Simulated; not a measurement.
# F2La2S2, PBE: a self-consistent calculation at fixed positions

Program: an electronic-structure code (development build), plane waves with its own PAW datasets. The cell is strained, with displaced atoms. It was generated, and needn't be a real material.

## Input

Lengths are in Å, energies in eV and positions fractional. Keys for the starting density, mixing and convergence are left out.

```yaml
crystal:
  lattice:
    - [4.003933, -0.069533, 0.025679]
    - [-0.069533, 3.805073, -0.070131]
    - [0.044302, -0.120995, 6.860577]
  atoms:
    - { symbol: F, position: [0.765409, 0.28014, 0.014692] }
    - { symbol: F, position: [0.224193, 0.758356, 0.032778] }
    - { symbol: La, position: [0.220944, 0.210922, 0.235968] }
    - { symbol: La, position: [0.727169, 0.748133, 0.787846] }
    - { symbol: S, position: [0.309667, 0.262631, 0.638539] }
    - { symbol: S, position: [0.7006, 0.772214, 0.348875] }
kpoints:
  mp_grid: { grid: [5, 5, 3], shift: [0.5, 0.0, 0.0] }
magnetization:
  spin_polarized: false
scf:
  occupations: { method: fermi_dirac }
  lower_state_search: "off"
hamiltonian:
  pseudopotentials: { kind: paw }
  xc: pbe
basis:
  ecutwfc: 420
```

## Result

- Free energy: -15932.6176 eV per cell, -2655.4363 eV per atom (its zero depends on the PAW datasets)
- Energy extrapolated to zero smearing: -15932.6176 eV per cell
- Valence electrons: 48
- k-points at the start of the run: 38
- Spin: not polarised

Electrons near each atom are the smooth valence density's integral over a sphere (radii in Å: F 0.96, La 1.40, S 1.32). The spheres may overlap, only waves up to 11 Å⁻¹ are summed, and the values aren't ionic charges.

| Atom | Electrons |
|---|---|
| F 1 | 6.75 |
| F 2 | 6.78 |
| La 3 | 8.37 |
| La 4 | 8.23 |
| S 5 | 5.49 |
| S 6 | 5.51 |

Long-wave Fourier components of the smooth valence density, as its integral over the cell times exp(-iG·r), in electrons:

| h k l | d, Å | Re | Im |
|---|---|---|---|
| 0 0 1 | 6.857 | 9.55 | -2.51 |
| 1 0 0 | 4.002 | -0.84 | 0.17 |
| 0 1 0 | 3.801 | 0.71 | 0.21 |
| 1 0 1 | 3.474 | -2.54 | -0.96 |
| 1 0 -1 | 3.438 | 8.07 | 2.97 |
| 0 0 2 | 3.428 | 0.03 | -2.12 |
| 0 1 -1 | 3.376 | 2.79 | 2.68 |
| 0 1 1 | 3.276 | -4.21 | -0.85 |
| 1 -1 0 | 2.806 | 1.18 | -1.01 |
| 1 1 0 | 2.709 | -0.42 | -2.16 |
| 1 -1 1 | 2.629 | -10.9 | -0.22 |
| 1 0 2 | 2.619 | -5.30 | -0.18 |
| 0 1 -2 | 2.592 | 3.18 | -0.68 |
| 1 0 -2 | 2.588 | 8.06 | 0.93 |

This state isn't known to be the ground state.
